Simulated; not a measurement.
# K2BiDyO6, a composed functional: a self-consistent calculation at fixed positions

Program: an electronic-structure code (development build), plane waves with its own PAW datasets. The cell is a known structure type with other elements put in, then strained and with its atoms displaced. It was generated, and needn't be a real material.

## Input

Lengths are in Å, energies in eV and positions fractional. Keys for the starting density, mixing and convergence are left out.

```yaml
crystal:
  lattice:
    - [-0.045325, 4.207313, 4.132648]
    - [4.285335, -0.053487, 4.140811]
    - [4.288555, 4.218695, -0.056707]
  atoms:
    - { symbol: K, position: [0.222975, 0.289563, 0.237197] }
    - { symbol: K, position: [0.765286, 0.759344, 0.746826] }
    - { symbol: Bi, position: [0.012916, 0.98434, 0.005824] }
    - { symbol: Dy, position: [0.533363, 0.472662, 0.512571] }
    - { symbol: O, position: [0.732088, 0.2565, 0.231855] }
    - { symbol: O, position: [0.243275, 0.740544, 0.268645] }
    - { symbol: O, position: [0.214249, 0.749052, 0.778048] }
    - { symbol: O, position: [0.772228, 0.283822, 0.732285] }
    - { symbol: O, position: [0.238093, 0.233917, 0.772744] }
    - { symbol: O, position: [0.790886, 0.721715, 0.227662] }
kpoints:
  mp_grid: { grid: [4, 4, 4], shift: [0.5, 0.5, 0.0] }
magnetization:
  spin_polarized: false
scf:
  occupations: { method: fermi_dirac, width: 0.0153 }
  lower_state_search: standard
hamiltonian:
  pseudopotentials: { kind: paw }
  xc: { exchange: r2scan, correlation: pbe }
basis:
  ecutwfc: 500
```

## Result

- Free energy: -29518.9024 eV per cell, -2951.8902 eV per atom (its zero depends on the PAW datasets)
- Energy extrapolated to zero smearing: -29518.8978 eV per cell
- Valence electrons: 89
- k-points at the start of the run: 32
- Spin: not polarised

Electrons near each atom are the smooth valence density's integral over a sphere (radii in Å: K 1.40, Bi 1.40, Dy 1.40, O 0.95). The spheres may overlap, only waves up to 11 Å⁻¹ are summed, and the values aren't ionic charges.

| Atom | Electrons |
|---|---|
| K 1 | 7.88 |
| K 2 | 7.86 |
| Bi 3 | 13.24 |
| Dy 4 | 18.14 |
| O 5 | 5.63 |
| O 6 | 5.63 |
| O 7 | 5.67 |
| O 8 | 5.72 |
| O 9 | 5.70 |
| O 10 | 5.71 |

Long-wave Fourier components of the smooth valence density, as its integral over the cell times exp(-iG·r), in electrons:

| h k l | d, Å | Re | Im |
|---|---|---|---|
| 0 0 1 | 4.921 | -2.61 | 0.82 |
| 0 1 0 | 4.915 | -8.31 | -1.39 |
| 1 0 0 | 4.901 | 0.63 | 2.37 |
| 1 1 1 | 4.832 | -4.01 | 1.63 |
| 0 1 1 | 4.309 | 23.0 | 4.52 |
| 1 0 1 | 4.239 | 22.4 | -5.59 |
| 1 1 0 | 4.165 | 22.6 | 0.88 |
| 1 -1 0 | 3.037 | 19.7 | -8.23 |
| 1 0 -1 | 3.012 | 21.7 | -3.52 |
| 1 1 2 | 3.007 | 21.1 | -2.23 |
| 0 1 -1 | 2.994 | 20.7 | 1.64 |
| 1 2 1 | 2.977 | 20.5 | -5.30 |
| 2 1 1 | 2.948 | 20.0 | -0.53 |
| 1 -1 -1 | 2.598 | -3.94 | 1.30 |

This state isn't known to be the ground state.
